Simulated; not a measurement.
# NiSnCu2S4, PBE: a self-consistent calculation at fixed positions

Program: an electronic-structure code (development build), plane waves with its own PAW datasets. The cell is a known structure type with other elements put in, at an estimated volume. It was generated, and needn't be a real material.

## Input

Lengths are in Å, energies in eV and positions fractional. Keys for the starting density, mixing and convergence are left out.

```yaml
crystal:
  lattice:
    - [0.0, 5.444201, 0.0]
    - [5.444201, 0.0, 0.0]
    - [2.722101, 2.722101, -5.298042]
  atoms:
    - { symbol: Ni, position: [0.0, 0.0, 0.0] }
    - { symbol: Sn, position: [0.5, 0.5, 0.0] }
    - { symbol: Cu, position: [0.25, 0.75, 0.5] }
    - { symbol: Cu, position: [0.75, 0.25, 0.5] }
    - { symbol: S, position: [0.60342, 0.60342, 0.27356] }
    - { symbol: S, position: [0.39658, 0.87698, 0.72644] }
    - { symbol: S, position: [0.12302, 0.12302, 0.27356] }
    - { symbol: S, position: [0.87698, 0.39658, 0.72644] }
kpoints:
  mp_grid: { grid: [4, 4, 4], shift: [0.0, 0.0, 0.5] }
magnetization:
  spin_polarized: false
scf:
  occupations: { method: methfessel_paxton, width: 0.2918 }
  lower_state_search: "off"
hamiltonian:
  pseudopotentials: { kind: paw }
  xc: pbe
basis:
  ecutwfc: 420
```

## Result

- Free energy: -28723.9754 eV per cell, -3590.4969 eV per atom (its zero depends on the PAW datasets)
- Energy extrapolated to zero smearing: -28723.9646 eV per cell
- Valence electrons: 94
- k-points at the start of the run: 11
- Spin: not polarised

Electrons near each atom are the smooth valence density's integral over a sphere (radii in Å: Ni 1.38, Sn 1.40, Cu 1.40, S 1.32). The spheres may overlap, only waves up to 11 Å⁻¹ are summed, and the values aren't ionic charges.

| Atom | Electrons |
|---|---|
| Ni 1 | 17.27 |
| Sn 2 | 12.59 |
| Cu 3 | 18.86 |
| Cu 4 | 18.86 |
| S 5 | 5.48 |
| S 6 | 5.48 |
| S 7 | 5.48 |
| S 8 | 5.48 |

Long-wave Fourier components of the smooth valence density, as its integral over the cell times exp(-iG·r), in electrons:

| h k l | d, Å | Re | Im |
|---|---|---|---|
| 0 0 1 | 5.298 | -9.64 | 0.00 |
| 0 1 0 | 4.842 | 4.37 | 0.00 |
| 0 1 1 | 4.842 | 4.37 | 0.00 |
| 1 0 0 | 4.842 | 4.37 | 0.00 |
| 1 0 1 | 4.842 | 4.37 | 0.00 |
| 1 1 1 | 3.850 | -7.27 | 0.00 |
| 1 -1 0 | 3.850 | -7.27 | 0.00 |
| 1 1 2 | 3.114 | 51.7 | 11.0 |
| 1 1 0 | 3.114 | 51.7 | -11.0 |
| 1 -1 1 | 3.114 | 51.7 | -11.0 |
| 1 -1 -1 | 3.114 | 51.7 | 11.0 |
| 0 1 2 | 2.963 | 6.08 | 0.00 |
| 0 1 -1 | 2.963 | 6.08 | 0.00 |
| 1 0 2 | 2.963 | 6.08 | 0.00 |

This state isn't known to be the ground state.
